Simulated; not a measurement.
# I4SbCu, r2SCAN: a self-consistent calculation at fixed positions

Program: an electronic-structure code (development build), plane waves with its own PAW datasets. The cell is a known structure type with other elements put in, then strained and with its atoms displaced. It was generated, and needn't be a real material.

## Input

Lengths are in Å, energies in eV and positions fractional. Keys for the starting density, mixing and convergence are left out.

```yaml
crystal:
  lattice:
    - [0.06171, 6.568325, 0.178576]
    - [6.391795, 0.06171, -0.134272]
    - [3.35282, 3.147353, -5.761143]
  atoms:
    - { symbol: I, position: [0.647321, 0.622802, 0.246592] }
    - { symbol: I, position: [0.387103, 0.88177, 0.735639] }
    - { symbol: I, position: [0.092848, 0.123258, 0.259115] }
    - { symbol: I, position: [0.869319, 0.371186, 0.732684] }
    - { symbol: Sb, position: [0.746521, 0.233458, 0.508316] }
    - { symbol: Cu, position: [0.510681, 0.512362, 0.996144] }
kpoints:
  mp_grid: { grid: [3, 4, 3], shift: [0.0, 0.5, 0.0] }
magnetization:
  spin_polarized: false
scf:
  occupations: { method: fermi_dirac }
  lower_state_search: "off"
hamiltonian:
  pseudopotentials: { kind: paw }
  xc: r2scan
basis:
  ecutwfc: 500
```

## Result

- Free energy: -43241.3918 eV per cell, -7206.8986 eV per atom (its zero depends on the PAW datasets)
- Energy extrapolated to zero smearing: -43241.3915 eV per cell
- Valence electrons: 102
- k-points at the start of the run: 18
- Spin: not polarised

Electrons near each atom are the smooth valence density's integral over a sphere (radii in Å: I 1.40, Sb 1.40, Cu 1.40). The spheres may overlap, only waves up to 11 Å⁻¹ are summed, and the values aren't ionic charges.

| Atom | Electrons |
|---|---|
| I 1 | 15.17 |
| I 2 | 15.20 |
| I 3 | 15.15 |
| I 4 | 15.16 |
| Sb 5 | 13.31 |
| Cu 6 | 18.20 |

Long-wave Fourier components of the smooth valence density, as its integral over the cell times exp(-iG·r), in electrons:

| h k l | d, Å | Re | Im |
|---|---|---|---|
| 1 0 0 | 5.848 | -15.4 | 18.4 |
| 0 0 1 | 5.773 | 1.60 | 0.98 |
| 0 1 1 | 5.694 | -18.1 | 15.1 |
| 1 0 1 | 5.569 | -16.2 | -15.6 |
| 0 1 0 | 5.488 | -15.3 | -11.5 |
| 1 1 1 | 4.624 | 5.25 | -1.69 |
| 1 -1 0 | 4.529 | 4.96 | 1.90 |
| 1 -1 -1 | 3.691 | 27.7 | 46.0 |
| 1 1 0 | 3.624 | 25.9 | -47.2 |
| 1 1 2 | 3.594 | 21.5 | 44.6 |
| 1 -1 1 | 3.448 | 27.1 | -45.6 |
| 1 0 -1 | 3.405 | -17.1 | -4.40 |
| 0 1 2 | 3.362 | -14.9 | -7.19 |
| 2 0 1 | 3.280 | -17.7 | -3.93 |

This state isn't known to be the ground state.
